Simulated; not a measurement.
# Ir4Er2, r2SCAN: a self-consistent calculation at fixed positions

Program: an electronic-structure code (development build), plane waves with its own PAW datasets. The cell matches entry 1524078 of the Crystallography Open Database, at 1.044 times its volume per atom.

## Input

Lengths are in Å, energies in eV and positions fractional. Keys for the starting density, mixing and convergence are left out.

```yaml
crystal:
  lattice:
    - [0.0, 3.797529, 3.797529]
    - [3.797529, 0.0, 3.797529]
    - [3.797529, 3.797529, 0.0]
  atoms:
    - { symbol: Ir, position: [0.625, 0.625, 0.625] }
    - { symbol: Ir, position: [0.125, 0.625, 0.625] }
    - { symbol: Ir, position: [0.625, 0.625, 0.125] }
    - { symbol: Ir, position: [0.625, 0.125, 0.625] }
    - { symbol: Er, position: [0.0, 0.0, 0.0] }
    - { symbol: Er, position: [0.25, 0.25, 0.25] }
kpoints:
  mp_grid: { grid: [4, 4, 4], shift: [0.0, 0.0, 0.0] }
magnetization:
  spin_polarized: false
scf:
  occupations: { method: fermi_dirac }
  lower_state_search: standard
hamiltonian:
  pseudopotentials: { kind: paw }
  xc: r2scan
basis:
  ecutwfc: 500
```

## Result

- Free energy: -71992.8629 eV per cell, -11998.8105 eV per atom (its zero depends on the PAW datasets)
- Energy extrapolated to zero smearing: -71992.4352 eV per cell
- Valence electrons: 112
- k-points at the start of the run: 36 (the crystal's symmetry wasn't imposed)
- Spin: not polarised

Electrons near each atom are the smooth valence density's integral over a sphere (radii in Å: Ir 1.40, Er 1.40). The spheres may overlap, only waves up to 11 Å⁻¹ are summed, and the values aren't ionic charges.

| Atom | Electrons |
|---|---|
| Ir 1 | 16.10 |
| Ir 2 | 16.10 |
| Ir 3 | 16.10 |
| Ir 4 | 16.10 |
| Er 5 | 20.01 |
| Er 6 | 20.01 |

Long-wave Fourier components of the smooth valence density, as its integral over the cell times exp(-iG·r), in electrons:

| h k l | d, Å | Re | Im |
|---|---|---|---|
| 0 1 0 | 4.385 | -0.91 | 0.91 |
| 1 0 0 | 4.385 | -0.91 | 0.91 |
| 0 0 1 | 4.385 | -0.91 | 0.91 |
| 1 1 1 | 4.385 | -0.91 | -0.91 |
| 1 -1 0 | 2.685 | 26.7 | 0.00 |
| 0 1 -1 | 2.685 | 26.7 | 0.00 |
| 1 0 -1 | 2.685 | 26.7 | 0.00 |
| 1 2 1 | 2.685 | 26.7 | 0.00 |
| 2 1 1 | 2.685 | 26.7 | 0.00 |
| 1 1 2 | 2.685 | 26.7 | 0.00 |
| 1 2 0 | 2.290 | 21.9 | 21.9 |
| 2 1 0 | 2.290 | 21.9 | 21.9 |
| 2 2 1 | 2.290 | 21.9 | -21.9 |
| 0 2 1 | 2.290 | 21.9 | 21.9 |

This state isn't known to be the ground state.
